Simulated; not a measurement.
# Ti2Cd2, PBE with spin-orbit coupling: a self-consistent calculation at fixed positions

Program: an electronic-structure code (development build), plane waves with its own PAW datasets. The cell matches entry 1525204 of the Crystallography Open Database, at 1.006 times its volume per atom.

## Input

Lengths are in Å, energies in eV and positions fractional. Keys for the starting density, mixing and convergence are left out.

```yaml
crystal:
  lattice:
    - [2.910126, 0.0, 0.0]
    - [0.0, 2.910126, 0.0]
    - [0.0, 0.0, 8.972889]
  atoms:
    - { symbol: Ti, position: [0.0, 0.5, 0.608], spin: 1, spin_axis: [0.0, 0.0, 1.0] }
    - { symbol: Ti, position: [0.5, 0.0, 0.392], spin: 1, spin_axis: [0.0, 0.0, 1.0] }
    - { symbol: Cd, position: [0.0, 0.5, 0.13] }
    - { symbol: Cd, position: [0.5, 0.0, 0.87] }
kpoints:
  mp_grid: { grid: [6, 6, 2], shift: [0.5, 0.5, 0.5] }
magnetization:
  noncollinear: true
  spin_orbit: true
scf:
  occupations: { method: fermi_dirac }
hamiltonian:
  pseudopotentials: { kind: paw_fr }
  xc: pbe
basis:
  ecutwfc: 420
```

## Result

- Free energy: -21514.0535 eV per cell, -5378.5134 eV per atom (its zero depends on the PAW datasets)
- Energy extrapolated to zero smearing: -21514.0153 eV per cell
- Valence electrons: 64
- k-points at the start of the run: 6
- Spin: spinor wavefunctions, with every site's spin moment under 0.01 μB

Electrons near each atom are the smooth valence density's integral over a sphere (radii in Å: Ti 1.40, Cd 1.40). The spheres may overlap, only waves up to 11 Å⁻¹ are summed, and the values aren't ionic charges.

| Atom | Electrons |
|---|---|
| Ti 1 | 10.86 |
| Ti 2 | 10.86 |
| Cd 3 | 18.85 |
| Cd 4 | 18.85 |

Long-wave Fourier components of the smooth valence density, as its integral over the cell times exp(-iG·r), in electrons:

| h k l | d, Å | Re | Im |
|---|---|---|---|
| 0 0 1 | 8.973 | 8.50 | 0.00 |
| 0 0 2 | 4.486 | 2.01 | 0.00 |
| 0 0 3 | 2.991 | -14.4 | 0.00 |
| 0 1 1 | 2.768 | 0.00 | 10.0 |
| 0 1 -1 | 2.768 | 0.00 | -10.0 |
| 1 0 1 | 2.768 | 0.00 | -10.0 |
| 1 0 -1 | 2.768 | 0.00 | 10.0 |
| 0 1 2 | 2.442 | 0.00 | 34.5 |
| 0 1 -2 | 2.442 | 0.00 | -34.5 |
| 1 0 2 | 2.442 | 0.00 | -34.5 |
| 1 0 -2 | 2.442 | 0.00 | 34.5 |
| 0 0 4 | 2.243 | -30.8 | 0.00 |
| 0 1 3 | 2.086 | 0.00 | 3.24 |
| 0 1 -3 | 2.086 | 0.00 | -3.24 |

This state isn't known to be the ground state.
